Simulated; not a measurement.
# GdPd2Al3, PBE: a self-consistent calculation at fixed positions

Program: an electronic-structure code (development build), plane waves with its own PAW datasets. The cell is disordered. It was generated, and needn't be a real material.

## Input

Lengths are in Å, energies in eV and positions fractional. Keys for the starting density, mixing and convergence are left out.

```yaml
crystal:
  lattice:
    - [4.457955, -0.312709, -0.205499]
    - [0.481242, 4.272412, 0.20194]
    - [0.14414, -0.213346, 5.525926]
  atoms:
    - { symbol: Gd, position: [0.15205, 0.031212, 0.207997] }
    - { symbol: Pd, position: [0.396966, 0.664272, 0.613013] }
    - { symbol: Pd, position: [0.53812, 0.520942, 0.060519] }
    - { symbol: Al, position: [0.994093, 0.446937, 0.834208] }
    - { symbol: Al, position: [0.677814, 0.019621, 0.867238] }
    - { symbol: Al, position: [0.870991, 0.538264, 0.423881] }
kpoints:
  mp_grid: { grid: [4, 4, 3], shift: [0.0, 0.0, 0.0] }
magnetization:
  spin_polarized: false
scf:
  occupations: { method: fermi_dirac }
  lower_state_search: "off"
hamiltonian:
  pseudopotentials: { kind: paw }
  xc: pbe
basis:
  ecutwfc: 420
```

## Result

- Free energy: -24884.6257 eV per cell, -4147.4376 eV per atom (its zero depends on the PAW datasets)
- Energy extrapolated to zero smearing: -24884.2069 eV per cell
- Valence electrons: 63
- k-points at the start of the run: 26
- Spin: not polarised

Electrons near each atom are the smooth valence density's integral over a sphere (radii in Å: Gd 1.40, Pd 1.40, Al 1.40). The spheres may overlap, only waves up to 11 Å⁻¹ are summed, and the values aren't ionic charges.

| Atom | Electrons |
|---|---|
| Gd 1 | 16.08 |
| Pd 2 | 17.53 |
| Pd 3 | 17.64 |
| Al 4 | 2.61 |
| Al 5 | 2.45 |
| Al 6 | 2.45 |

Long-wave Fourier components of the smooth valence density, as its integral over the cell times exp(-iG·r), in electrons:

| h k l | d, Å | Re | Im |
|---|---|---|---|
| 0 0 1 | 5.531 | 7.15 | -7.86 |
| 1 0 0 | 4.469 | -16.1 | -14.1 |
| 0 1 0 | 4.300 | -9.80 | 11.3 |
| 1 0 -1 | 3.507 | 1.02 | 14.8 |
| 1 0 1 | 3.446 | -5.66 | -2.13 |
| 0 1 1 | 3.415 | -11.2 | -18.1 |
| 0 1 -1 | 3.375 | 5.36 | 2.47 |
| 1 1 0 | 3.163 | 25.7 | -19.0 |
| 1 -1 0 | 3.039 | 17.0 | 3.34 |
| 0 0 2 | 2.765 | 1.10 | -22.3 |
| 1 1 -1 | 2.750 | 10.3 | -1.43 |
| 1 1 1 | 2.741 | -4.63 | -3.83 |
| 1 -1 -1 | 2.687 | 26.3 | 1.24 |
| 1 -1 1 | 2.640 | -1.52 | -21.5 |

This state isn't known to be the ground state.
